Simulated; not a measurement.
# In4S6, r2SCAN: a self-consistent calculation at fixed positions

Program: an electronic-structure code (development build), plane waves with its own PAW datasets. The cell is a slab in vacuum. It was generated, and needn't be a real material.

## Input

Lengths are in Å, energies in eV and positions fractional. Keys for the starting density, mixing and convergence are left out.

```yaml
crystal:
  lattice:
    - [6.885315, 0.0, 0.0]
    - [3.030204, -5.531978, 0.0]
    - [0.0, 0.0, 21.55613208]
  atoms:
    - { symbol: In, position: [0.054536, 0.622312, 0.39431935] }
    - { symbol: In, position: [0.167199, 0.580426, 0.58098504] }
    - { symbol: In, position: [0.817336, 0.253811, 0.46032442] }
    - { symbol: In, position: [0.390295, 0.971901, 0.50876206] }
    - { symbol: S, position: [0.671415, 0.63799, 0.43900796] }
    - { symbol: S, position: [0.442701, 0.730242, 0.60568065] }
    - { symbol: S, position: [0.557826, 0.208989, 0.53117993] }
    - { symbol: S, position: [0.20834, 0.208744, 0.41017418] }
    - { symbol: S, position: [0.125037, 0.802729, 0.4872689] }
    - { symbol: S, position: [0.9895, 0.333705, 0.56417112] }
kpoints:
  mp_grid: { grid: [3, 3, 1], shift: [0.5, 0.0, 0.0] }
magnetization:
  spin_polarized: false
scf:
  occupations: { method: gaussian, width: 0.1257 }
  lower_state_search: "off"
hamiltonian:
  pseudopotentials: { kind: paw }
  xc: r2scan
efield:
  axis: 3
  dipole_correction: true
  amplitude: -0.251
basis:
  ecutwfc: 500
```

## Result

- Free energy: -27883.1907 eV per cell, -2788.3191 eV per atom (its zero depends on the PAW datasets)
- Energy extrapolated to zero smearing: -27883.1693 eV per cell
- Valence electrons: 88
- k-points at the start of the run: 5
- Spin: not polarised

Electrons near each atom are the smooth valence density's integral over a sphere (radii in Å: In 1.40, S 1.32). The spheres may overlap, only waves up to 11 Å⁻¹ are summed, and the values aren't ionic charges.

| Atom | Electrons |
|---|---|
| In 1 | 11.43 |
| In 2 | 11.43 |
| In 3 | 11.59 |
| In 4 | 11.57 |
| S 5 | 5.49 |
| S 6 | 5.17 |
| S 7 | 5.41 |
| S 8 | 5.38 |
| S 9 | 5.46 |
| S 10 | 5.25 |

Long-wave Fourier components of the smooth valence density, as its integral over the cell times exp(-iG·r), in electrons:

| h k l | d, Å | Re | Im |
|---|---|---|---|
| 0 0 1 | 21.556 | -78.8 | -2.71 |
| 0 0 2 | 10.778 | 55.0 | 4.08 |
| 0 0 3 | 7.185 | -26.2 | -3.55 |
| 1 0 0 | 6.039 | 9.69 | -13.7 |
| 1 0 1 | 5.815 | -2.87 | 4.08 |
| 1 0 -1 | 5.815 | -11.8 | 18.2 |
| 1 1 0 | 5.649 | -3.34 | -1.47 |
| 0 1 0 | 5.532 | -8.78 | 3.12 |
| 1 1 1 | 5.464 | 2.73 | 5.98 |
| 1 1 -1 | 5.464 | 1.50 | -0.74 |
| 0 0 4 | 5.389 | 2.60 | 1.69 |
| 0 1 1 | 5.358 | 3.90 | -0.94 |
| 0 1 -1 | 5.358 | 7.41 | -1.28 |
| 1 0 2 | 5.268 | -7.26 | 5.98 |

This state isn't known to be the ground state.
